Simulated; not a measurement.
# MgS, BLYP: a self-consistent calculation at fixed positions

Program: an electronic-structure code (development build), plane waves with its own PAW datasets. The cell is a known structure type with other elements put in, at an estimated volume. It was generated, and needn't be a real material.

## Input

Lengths are in Å, energies in eV and positions fractional. Keys for the starting density, mixing and convergence are left out.

```yaml
crystal:
  lattice:
    - [0.0, 2.605814, 2.605814]
    - [2.605814, 0.0, 2.605814]
    - [2.605814, 2.605814, 0.0]
  atoms:
    - { symbol: Mg, position: [0.0, 0.0, 0.0] }
    - { symbol: S, position: [0.5, 0.5, 0.5] }
kpoints:
  mp_grid: { grid: [6, 6, 6], shift: [0.0, 0.0, 0.0] }
magnetization:
  spin_polarized: false
scf:
  occupations: { method: fermi_dirac }
  lower_state_search: "off"
hamiltonian:
  pseudopotentials: { kind: paw }
  xc: blyp
basis:
  ecutwfc: 420
```

## Result

- Free energy: -2836.4618 eV per cell, -1418.2309 eV per atom (its zero depends on the PAW datasets)
- Energy extrapolated to zero smearing: -2836.4618 eV per cell
- Valence electrons: 16
- k-points at the start of the run: 16
- Spin: not polarised

Electrons near each atom are the smooth valence density's integral over a sphere (radii in Å: Mg 1.40, S 1.32). The spheres may overlap, only waves up to 11 Å⁻¹ are summed, and the values aren't ionic charges.

| Atom | Electrons |
|---|---|
| Mg 1 | 8.97 |
| S 2 | 5.50 |

Long-wave Fourier components of the smooth valence density, as its integral over the cell times exp(-iG·r), in electrons:

| h k l | d, Å | Re | Im |
|---|---|---|---|
| 0 0 1 | 3.009 | 4.32 | 0.00 |
| 0 1 0 | 3.009 | 4.32 | 0.00 |
| 1 0 0 | 3.009 | 4.32 | 0.00 |
| 1 1 1 | 3.009 | 4.32 | 0.00 |
| 0 1 1 | 2.606 | 8.67 | 0.00 |
| 1 0 1 | 2.606 | 8.67 | 0.00 |
| 1 1 0 | 2.606 | 8.67 | 0.00 |
| 0 1 -1 | 1.843 | 5.94 | 0.00 |
| 1 0 -1 | 1.843 | 5.94 | 0.00 |
| 1 1 2 | 1.843 | 5.94 | 0.00 |
| 1 -1 0 | 1.843 | 5.94 | 0.00 |
| 1 2 1 | 1.843 | 5.94 | 0.00 |
| 2 1 1 | 1.843 | 5.94 | 0.00 |
| 0 1 2 | 1.571 | 4.77 | 0.00 |

This state isn't known to be the ground state.
